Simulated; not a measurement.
# Cl4S4Hg6, LDA: a self-consistent calculation at fixed positions

Program: an electronic-structure code (development build), plane waves with its own PAW datasets. The cell matches entry 1538504 of the Crystallography Open Database, at 0.984 times its volume per atom.

## Input

Lengths are in Å, energies in eV and positions fractional. Keys for the starting density, mixing and convergence are left out.

```yaml
crystal:
  lattice:
    - [-4.446211, 4.446211, 4.446211]
    - [4.446211, -4.446211, 4.446211]
    - [4.446211, 4.446211, -4.446211]
  atoms:
    - { symbol: Cl, position: [0.044, 0.044, 0.044] }
    - { symbol: Cl, position: [0.5, 0.0, 0.456] }
    - { symbol: Cl, position: [0.456, 0.5, 0.0] }
    - { symbol: Cl, position: [0.0, 0.456, 0.5] }
    - { symbol: S, position: [0.536, 0.536, 0.536] }
    - { symbol: S, position: [0.5, 0.0, 0.964] }
    - { symbol: S, position: [0.964, 0.5, 0.0] }
    - { symbol: S, position: [0.0, 0.964, 0.5] }
    - { symbol: Hg, position: [0.25, 0.548, 0.298] }
    - { symbol: Hg, position: [0.75, 0.952, 0.202] }
    - { symbol: Hg, position: [0.298, 0.25, 0.548] }
    - { symbol: Hg, position: [0.202, 0.75, 0.952] }
    - { symbol: Hg, position: [0.548, 0.298, 0.25] }
    - { symbol: Hg, position: [0.952, 0.202, 0.75] }
kpoints:
  mp_grid: { grid: [3, 3, 3], shift: [0.0, 0.0, 0.0] }
magnetization:
  spin_polarized: false
scf:
  occupations: { method: fermi_dirac }
  lower_state_search: "off"
hamiltonian:
  pseudopotentials: { kind: paw }
  xc: lda
basis:
  ecutwfc: 420
```

## Result

- Free energy: -88794.3833 eV per cell, -6342.4560 eV per atom (its zero depends on the PAW datasets)
- Energy extrapolated to zero smearing: -88794.3833 eV per cell
- Valence electrons: 172
- k-points at the start of the run: 4
- Spin: not polarised

Electrons near each atom are the smooth valence density's integral over a sphere (radii in Å: Cl 1.28, S 1.32, Hg 1.40). The spheres may overlap, only waves up to 11 Å⁻¹ are summed, and the values aren't ionic charges.

| Atom | Electrons |
|---|---|
| Cl 1 | 6.13 |
| Cl 2 | 6.13 |
| Cl 3 | 6.13 |
| Cl 4 | 6.13 |
| S 5 | 5.33 |
| S 6 | 5.33 |
| S 7 | 5.33 |
| S 8 | 5.33 |
| Hg 9 | 18.60 |
| Hg 10 | 18.60 |
| Hg 11 | 18.60 |
| Hg 12 | 18.60 |
| Hg 13 | 18.60 |
| Hg 14 | 18.60 |

Long-wave Fourier components of the smooth valence density, as its integral over the cell times exp(-iG·r), in electrons:

| h k l | d, Å | Re | Im |
|---|---|---|---|
| 0 0 1 | 6.288 | 0.00 | -24.3 |
| 0 1 0 | 6.288 | 0.00 | -24.3 |
| 0 1 -1 | 6.288 | 0.00 | 24.3 |
| 1 0 0 | 6.288 | 0.00 | -24.3 |
| 1 0 -1 | 6.288 | 0.00 | -24.3 |
| 1 -1 0 | 6.288 | 0.00 | 24.3 |
| 1 1 -1 | 4.446 | -22.0 | 0.00 |
| 1 -1 1 | 4.446 | -22.0 | 0.00 |
| 1 -1 -1 | 4.446 | -22.0 | 0.00 |
| 0 1 1 | 3.630 | 15.1 | 31.9 |
| 0 1 -2 | 3.630 | 15.1 | 31.9 |
| 1 0 1 | 3.630 | 15.1 | 31.9 |
| 1 0 -2 | 3.630 | -15.1 | -31.9 |
| 1 -2 0 | 3.630 | 15.1 | 31.9 |

This state isn't known to be the ground state.
